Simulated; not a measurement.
# Se2Au2, r2SCAN +U with spin-orbit coupling: a self-consistent calculation at fixed positions

Program: an electronic-structure code (development build), plane waves with its own PAW datasets. The cell matches entry 1510294 of the Crystallography Open Database, at 0.971 times its volume per atom.

## Input

Lengths are in Å, energies in eV and positions fractional. Keys for the starting density, mixing and convergence are left out.

```yaml
crystal:
  lattice:
    - [0.0, 3.627271, 0.0]
    - [4.136752, -1.813635, 0.0]
    - [1.712323, 0.0, -5.959815]
  atoms:
    - { symbol: Se, position: [0.162, 0.324, 0.268] }
    - { symbol: Se, position: [0.838, 0.676, 0.732] }
    - { symbol: Au, position: [0.5, 0.0, 0.5] }
    - { symbol: Au, position: [0.0, 0.0, 0.0] }
kpoints:
  mp_grid: { grid: [5, 5, 3], shift: [0.0, 0.5, 0.0] }
magnetization:
  noncollinear: true
  spin_orbit: true
scf:
  occupations: { method: gaussian, width: 0.1626 }
hamiltonian:
  pseudopotentials: { kind: paw_fr }
  xc: r2scan
  hubbard:
    projectors: all-electron-ortho-atomic
    sites: [{ species: Au, l: d, u: 2.09, j: 0.79 }]
basis:
  ecutwfc: 500
```

## Result

- Free energy: -37226.6644 eV per cell, -9306.6661 eV per atom (its zero depends on the PAW datasets)
- Energy extrapolated to zero smearing: -37226.6644 eV per cell
- Valence electrons: 70
- k-points at the start of the run: 38 (the crystal's symmetry wasn't imposed)
- Spin: spinor wavefunctions, with every site's spin moment under 0.01 μB

Electrons near each atom are the smooth valence density's integral over a sphere (radii in Å: Se 1.40, Au 1.40). The spheres may overlap, only waves up to 11 Å⁻¹ are summed, and the values aren't ionic charges.

| Atom | Electrons |
|---|---|
| Se 1 | 15.18 |
| Se 2 | 15.18 |
| Au 3 | 18.04 |
| Au 4 | 17.90 |

Eigenvalues of the Hubbard occupation matrices (spin and orbital together):

- Au 3 5d: 0.79 0.79 0.97 0.97 0.99 0.99 0.99 0.99 0.99 0.99
- Au 4 5d: 0.90 0.90 0.98 0.98 0.98 0.98 0.99 0.99 1.00 1.00

Long-wave Fourier components of the smooth valence density, as its integral over the cell times exp(-iG·r), in electrons:

| h k l | d, Å | Re | Im |
|---|---|---|---|
| 0 0 1 | 5.960 | -3.15 | 0.00 |
| 0 1 0 | 3.976 | 17.2 | 0.00 |
| 0 1 1 | 3.832 | -20.6 | 0.00 |
| 1 0 0 | 3.300 | 12.1 | 0.00 |
| 1 -1 0 | 3.300 | 12.1 | 0.00 |
| 1 0 1 | 3.038 | 3.87 | 0.00 |
| 1 -1 -1 | 3.038 | 3.87 | 0.00 |
| 0 0 2 | 2.980 | 2.22 | 0.00 |
| 0 1 -1 | 2.952 | 20.2 | 0.00 |
| 0 1 2 | 2.781 | 35.0 | 0.00 |
| 1 0 -1 | 2.756 | 37.8 | 0.00 |
| 1 -1 1 | 2.756 | 37.8 | 0.00 |
| 1 0 2 | 2.350 | -5.77 | 0.00 |
| 1 -1 -2 | 2.350 | -5.77 | 0.00 |

This state isn't known to be the ground state.
